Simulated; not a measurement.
# Zr2Ba2Ge2, r2SCAN: a self-consistent calculation at fixed positions

Program: an electronic-structure code (development build), plane waves with its own PAW datasets. The cell is a known structure type with other elements put in, at an estimated volume. It was generated, and needn't be a real material.

## Input

Lengths are in Å, energies in eV and positions fractional. Keys for the starting density, mixing and convergence are left out.

```yaml
crystal:
  lattice:
    - [4.55232, 0.0, 0.0]
    - [0.0, 4.55232, 0.0]
    - [0.0, 0.0, 8.012083]
  atoms:
    - { symbol: Zr, position: [0.0, 0.0, 0.0] }
    - { symbol: Zr, position: [0.5, 0.5, 0.0] }
    - { symbol: Ba, position: [0.5, 0.0, 0.668] }
    - { symbol: Ba, position: [0.0, 0.5, 0.332] }
    - { symbol: Ge, position: [0.5, 0.0, 0.1905] }
    - { symbol: Ge, position: [0.0, 0.5, 0.8095] }
kpoints:
  mp_grid: { grid: [4, 4, 3], shift: [0.0, 0.0, 0.5] }
magnetization:
  spin_polarized: false
scf:
  occupations: { method: gaussian, width: 0.0174 }
  lower_state_search: "off"
hamiltonian:
  pseudopotentials: { kind: paw }
  xc: r2scan
basis:
  ecutwfc: 500
```

## Result

- Free energy: -28927.5443 eV per cell, -4821.2574 eV per atom (its zero depends on the PAW datasets)
- Energy extrapolated to zero smearing: -28927.5434 eV per cell
- Valence electrons: 72
- k-points at the start of the run: 12
- Spin: not polarised

Electrons near each atom are the smooth valence density's integral over a sphere (radii in Å: Zr 1.40, Ba 1.40, Ge 1.40). The spheres may overlap, only waves up to 11 Å⁻¹ are summed, and the values aren't ionic charges.

| Atom | Electrons |
|---|---|
| Zr 1 | 10.11 |
| Zr 2 | 10.11 |
| Ba 3 | 7.42 |
| Ba 4 | 7.42 |
| Ge 5 | 13.21 |
| Ge 6 | 13.21 |

Long-wave Fourier components of the smooth valence density, as its integral over the cell times exp(-iG·r), in electrons:

| h k l | d, Å | Re | Im |
|---|---|---|---|
| 0 0 1 | 8.012 | 22.9 | 0.00 |
| 0 0 2 | 4.006 | -6.42 | 0.00 |
| 0 1 1 | 3.958 | 0.00 | -12.0 |
| 0 1 -1 | 3.958 | 0.00 | 12.0 |
| 1 0 1 | 3.958 | 0.00 | 12.0 |
| 1 0 -1 | 3.958 | 0.00 | -12.0 |
| 1 1 0 | 3.219 | -15.4 | 0.00 |
| 1 -1 0 | 3.219 | -15.4 | 0.00 |
| 0 1 2 | 3.007 | 0.00 | -19.1 |
| 0 1 -2 | 3.007 | 0.00 | 19.1 |
| 1 0 2 | 3.007 | 0.00 | 19.1 |
| 1 0 -2 | 3.007 | 0.00 | -19.1 |
| 1 1 1 | 2.987 | 8.02 | 0.00 |
| 1 1 -1 | 2.987 | 8.02 | 0.00 |

This state isn't known to be the ground state.
